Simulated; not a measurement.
# CsP3Zn4I, r2SCAN: a self-consistent calculation at fixed positions

Program: an electronic-structure code (development build), plane waves with its own PAW datasets. The cell is a crystal's, with a point defect. It was generated, and needn't be a real material.

## Input

Lengths are in Å, energies in eV and positions fractional. Keys for the starting density, mixing and convergence are left out.

```yaml
crystal:
  lattice:
    - [4.510816, -0.002374, -0.022527]
    - [-0.002374, 4.476648, 0.030012]
    - [-0.056976, 0.075908, 11.248648]
  atoms:
    - { symbol: Cs, position: [3.7e-05, 0.993622, 0.491592] }
    - { symbol: P, position: [0.499002, 0.506257, 0.281431] }
    - { symbol: P, position: [0.502345, 0.50202, 0.717959] }
    - { symbol: P, position: [0.001354, 0.00476, 0.002407] }
    - { symbol: Zn, position: [0.993011, 0.509174, 0.150434] }
    - { symbol: Zn, position: [0.518051, 0.012958, 0.153845] }
    - { symbol: Zn, position: [0.00437, 0.498414, 0.845646] }
    - { symbol: Zn, position: [0.495128, 0.001405, 0.839699] }
    - { symbol: I, position: [0.558626, 0.459584, 0.005558] }
kpoints:
  mp_grid: { grid: [4, 4, 2], shift: [0.5, 0.5, 0.0] }
magnetization:
  spin_polarized: false
scf:
  occupations: { method: gaussian, width: 0.0109 }
  lower_state_search: "off"
hamiltonian:
  pseudopotentials: { kind: paw }
  xc: r2scan
basis:
  ecutwfc: 500
```

## Result

- Free energy: -28791.2765 eV per cell, -3199.0307 eV per atom (its zero depends on the PAW datasets)
- Energy extrapolated to zero smearing: -28791.2761 eV per cell
- Valence electrons: 89
- k-points at the start of the run: 16
- Spin: not polarised

Electrons near each atom are the smooth valence density's integral over a sphere (radii in Å: Cs 1.40, P 1.39, Zn 1.40, I 1.40). The spheres may overlap, only waves up to 11 Å⁻¹ are summed, and the values aren't ionic charges.

| Atom | Electrons |
|---|---|
| Cs 1 | 6.67 |
| P 2 | 4.28 |
| P 3 | 4.28 |
| P 4 | 4.32 |
| Zn 5 | 11.15 |
| Zn 6 | 11.13 |
| Zn 7 | 11.06 |
| Zn 8 | 11.05 |
| I 9 | 15.30 |

Long-wave Fourier components of the smooth valence density, as its integral over the cell times exp(-iG·r), in electrons:

| h k l | d, Å | Re | Im |
|---|---|---|---|
| 0 0 1 | 11.248 | 37.1 | -0.66 |
| 0 0 2 | 5.624 | 1.76 | -0.98 |
| 1 0 0 | 4.511 | -10.3 | 5.70 |
| 0 1 0 | 4.476 | -10.9 | -3.40 |
| 1 0 -1 | 4.201 | -13.7 | 5.12 |
| 0 1 1 | 4.178 | -13.4 | -3.50 |
| 1 0 1 | 4.172 | -10.0 | 5.09 |
| 0 1 -1 | 4.140 | -13.2 | -3.92 |
| 0 0 3 | 3.749 | -23.1 | -3.80 |
| 1 0 -2 | 3.536 | -1.01 | 2.56 |
| 0 1 2 | 3.526 | -1.56 | -1.69 |
| 1 0 2 | 3.502 | 3.16 | 4.92 |
| 0 1 -2 | 3.480 | -1.10 | -3.66 |
| 1 -1 0 | 3.179 | -16.6 | -6.79 |

This state isn't known to be the ground state.
